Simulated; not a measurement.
# CoN2C2S2, r2SCAN +U: a self-consistent calculation at fixed positions

Program: an electronic-structure code (development build), plane waves with its own PAW datasets. The cell is strained, with displaced atoms. It was generated, and needn't be a real material.

## Input

Lengths are in Å, energies in eV and positions fractional. Keys for the starting density, mixing and convergence are left out.

```yaml
crystal:
  lattice:
    - [0.017579, 3.625319, -0.061626]
    - [5.26513, -1.787511, 0.066662]
    - [1.687428, 0.106091, -5.819649]
  atoms:
    - { symbol: Co, position: [0.989643, 0.002239, 0.999587] }
    - { symbol: "N", position: [0.871956, 0.724323, 0.83179] }
    - { symbol: "N", position: [0.135725, 0.265797, 0.165405] }
    - { symbol: C, position: [0.763313, 0.52923, 0.775938] }
    - { symbol: C, position: [0.242293, 0.475708, 0.215901] }
    - { symbol: S, position: [0.629718, 0.246803, 0.7393] }
    - { symbol: S, position: [0.370548, 0.760851, 0.257203] }
kpoints:
  mp_grid: { grid: [5, 4, 3], shift: [0.5, 0.0, 0.5] }
magnetization:
  spin_polarized: true
scf:
  occupations: { method: fermi_dirac, width: 0.016 }
hamiltonian:
  pseudopotentials: { kind: paw }
  xc: r2scan
  hubbard:
    projectors: all-electron-ortho-atomic
    sites: [{ species: Co, l: d, u_eff: 2.62 }]
basis:
  ecutwfc: 500
```

## Result

- Free energy: -8214.1027 eV per cell, -1173.4432 eV per atom (its zero depends on the PAW datasets)
- Energy extrapolated to zero smearing: -8214.1027 eV per cell
- Valence electrons: 47
- k-points at the start of the run: 31
- Spin: collinear
- Total spin moment of the cell: about 3.0 μB

Electrons near each atom are the smooth valence density's integral over a sphere (radii in Å: Co 1.39, N 1.02, C 1.06, S 1.32). The spheres may overlap, only waves up to 11 Å⁻¹ are summed, and the values aren't ionic charges. The spin moments are the program's own, from other spheres that don't overlap.

| Atom | Electrons | Spin moment, μB |
|---|---|---|
| Co 1 | 16.53 | 2.44 |
| N 2 | 5.38 | 0.04 |
| N 3 | 5.27 | 0.04 |
| C 4 | 4.98 | 0.00 |
| C 5 | 4.71 | 0.00 |
| S 6 | 5.89 | 0.03 |
| S 7 | 5.83 | 0.03 |

Eigenvalues of the Hubbard occupation matrices (spin up; spin down):

- Co 1 3d: 0.98 0.99 0.99 0.99 1.00; 0.05 0.15 0.19 0.97 0.98

Long-wave Fourier components of the smooth valence density, as its integral over the cell times exp(-iG·r), in electrons:

| h k l | d, Å | Re | Im |
|---|---|---|---|
| 0 0 1 | 5.829 | 20.6 | 0.12 |
| 0 1 0 | 5.075 | 7.89 | -0.17 |
| 0 1 1 | 4.478 | 12.7 | -0.60 |
| 1 -1 0 | 3.413 | 13.7 | 0.64 |
| 1 0 0 | 3.413 | 14.2 | 0.77 |
| 0 1 -1 | 3.397 | 12.6 | 0.16 |
| 1 0 1 | 3.117 | 2.31 | 0.83 |
| 1 -1 -1 | 3.025 | 2.63 | 1.18 |
| 0 0 2 | 2.914 | 0.25 | -0.29 |
| 0 1 2 | 2.889 | 9.97 | -0.26 |
| 1 -1 1 | 2.872 | 26.0 | 0.90 |
| 1 0 -1 | 2.798 | 25.6 | 0.34 |
| 0 2 1 | 2.600 | 12.4 | -0.43 |
| 0 2 0 | 2.538 | 5.16 | -0.60 |

This state isn't known to be the ground state.
